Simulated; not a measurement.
# Os2Cr6, r2SCAN: a self-consistent calculation at fixed positions

Program: an electronic-structure code (development build), plane waves with its own PAW datasets. The cell is a slab in vacuum. It was generated, and needn't be a real material.

## Input

Lengths are in Å, energies in eV and positions fractional. Keys for the starting density, mixing and convergence are left out.

```yaml
crystal:
  lattice:
    - [4.603995, 0.0, 0.0]
    - [-0.021915, 4.635247, 0.0]
    - [0.0, 0.0, 20.450354]
  atoms:
    - { symbol: Os, position: [0.003014, 0.995556, 0.090522] }
    - { symbol: Os, position: [0.49933, 0.475652, 0.198329] }
    - { symbol: Cr, position: [0.512214, 0.249057, 0.082964] }
    - { symbol: Cr, position: [0.988832, 0.514477, 0.034198] }
    - { symbol: Cr, position: [0.485715, 0.738339, 0.088677] }
    - { symbol: Cr, position: [0.03531, 0.499985, 0.147118] }
    - { symbol: Cr, position: [0.758288, 0.968482, 0.202724] }
    - { symbol: Cr, position: [0.26171, 0.986494, 0.200888] }
kpoints:
  mp_grid: { grid: [4, 4, 1], shift: [0.5, 0.5, 0.0] }
magnetization:
  spin_polarized: false
scf:
  occupations: { method: fermi_dirac }
  lower_state_search: "off"
hamiltonian:
  pseudopotentials: { kind: paw }
  xc: r2scan
basis:
  ecutwfc: 500
```

## Result

- Free energy: -43079.9994 eV per cell, -5384.9999 eV per atom (its zero depends on the PAW datasets)
- Energy extrapolated to zero smearing: -43079.7994 eV per cell
- Valence electrons: 116
- k-points at the start of the run: 8
- Spin: not polarised

Electrons near each atom are the smooth valence density's integral over a sphere (radii in Å: Os 1.40, Cr 1.40). The spheres may overlap, only waves up to 11 Å⁻¹ are summed, and the values aren't ionic charges.

| Atom | Electrons |
|---|---|
| Os 1 | 15.10 |
| Os 2 | 14.98 |
| Cr 3 | 13.69 |
| Cr 4 | 13.32 |
| Cr 5 | 13.79 |
| Cr 6 | 13.84 |
| Cr 7 | 13.63 |
| Cr 8 | 13.73 |

Long-wave Fourier components of the smooth valence density, as its integral over the cell times exp(-iG·r), in electrons:

| h k l | d, Å | Re | Im |
|---|---|---|---|
| 0 0 1 | 20.450 | 72.2 | -78.1 |
| 0 0 2 | 10.225 | -6.58 | -80.4 |
| 0 0 3 | 6.817 | -36.8 | -28.3 |
| 0 0 4 | 5.113 | -12.3 | 2.26 |
| 0 1 0 | 4.635 | -0.79 | 2.75 |
| 1 0 0 | 4.604 | -0.60 | -2.22 |
| 0 1 1 | 4.521 | -3.26 | -3.20 |
| 0 1 -1 | 4.521 | -7.42 | 6.09 |
| 1 0 1 | 4.492 | 2.36 | 4.33 |
| 1 0 -1 | 4.492 | 6.59 | -6.73 |
| 0 1 2 | 4.222 | -9.29 | -0.94 |
| 0 1 -2 | 4.222 | -12.9 | -0.71 |
| 1 0 2 | 4.198 | 8.34 | 2.19 |
| 1 0 -2 | 4.198 | 13.6 | 0.20 |

This state isn't known to be the ground state.
